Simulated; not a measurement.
# CsZn4As3, a composed functional: a self-consistent calculation at fixed positions

Program: an electronic-structure code (development build), plane waves with its own PAW datasets. The cell matches entry 4326066 of the Crystallography Open Database, at 1.006 times its volume per atom.

## Input

Lengths are in Å, energies in eV and positions fractional. Keys for the starting density, mixing and convergence are left out.

```yaml
crystal:
  lattice:
    - [4.186671, 0.0, 0.0]
    - [0.0, 4.186671, 0.0]
    - [0.0, 0.0, 10.590656]
  atoms:
    - { symbol: Cs, position: [0.0, 0.0, 0.5] }
    - { symbol: Zn, position: [0.0, 0.5, 0.15487] }
    - { symbol: Zn, position: [0.5, 0.0, 0.15487] }
    - { symbol: Zn, position: [0.0, 0.5, 0.84513] }
    - { symbol: Zn, position: [0.5, 0.0, 0.84513] }
    - { symbol: As, position: [0.5, 0.5, 0.28373] }
    - { symbol: As, position: [0.5, 0.5, 0.71627] }
    - { symbol: As, position: [0.0, 0.0, 0.0] }
kpoints:
  mp_grid: { grid: [4, 4, 2], shift: [0.0, 0.0, 0.5] }
magnetization:
  spin_polarized: false
scf:
  occupations: { method: fermi_dirac }
  lower_state_search: "off"
hamiltonian:
  pseudopotentials: { kind: paw }
  xc: { exchange: pbe, correlation: lyp }
basis:
  ecutwfc: 420
```

## Result

- Free energy: -33513.7710 eV per cell, -4189.2214 eV per atom (its zero depends on the PAW datasets)
- Energy extrapolated to zero smearing: -33513.7548 eV per cell
- Valence electrons: 102
- k-points at the start of the run: 6
- Spin: not polarised

Electrons near each atom are the smooth valence density's integral over a sphere (radii in Å: Cs 1.40, Zn 1.40, As 1.40). The spheres may overlap, only waves up to 11 Å⁻¹ are summed, and the values aren't ionic charges.

| Atom | Electrons |
|---|---|
| Cs 1 | 6.74 |
| Zn 2 | 11.31 |
| Zn 3 | 11.31 |
| Zn 4 | 11.31 |
| Zn 5 | 11.31 |
| As 6 | 14.24 |
| As 7 | 14.24 |
| As 8 | 14.30 |

Long-wave Fourier components of the smooth valence density, as its integral over the cell times exp(-iG·r), in electrons:

| h k l | d, Å | Re | Im |
|---|---|---|---|
| 0 0 1 | 10.591 | 26.3 | 0.00 |
| 0 0 2 | 5.295 | -20.1 | 0.00 |
| 0 1 0 | 4.187 | -7.31 | 0.00 |
| 1 0 0 | 4.187 | -7.31 | 0.00 |
| 0 1 1 | 3.893 | 12.2 | 0.00 |
| 0 1 -1 | 3.893 | 12.2 | 0.00 |
| 1 0 1 | 3.893 | 12.2 | 0.00 |
| 1 0 -1 | 3.893 | 12.2 | 0.00 |
| 0 0 3 | 3.530 | -15.2 | 0.00 |
| 0 1 2 | 3.284 | 33.8 | 0.00 |
| 0 1 -2 | 3.284 | 33.8 | 0.00 |
| 1 0 2 | 3.284 | 33.8 | 0.00 |
| 1 0 -2 | 3.284 | 33.8 | 0.00 |
| 1 1 0 | 2.960 | -0.46 | 0.00 |

This state isn't known to be the ground state.
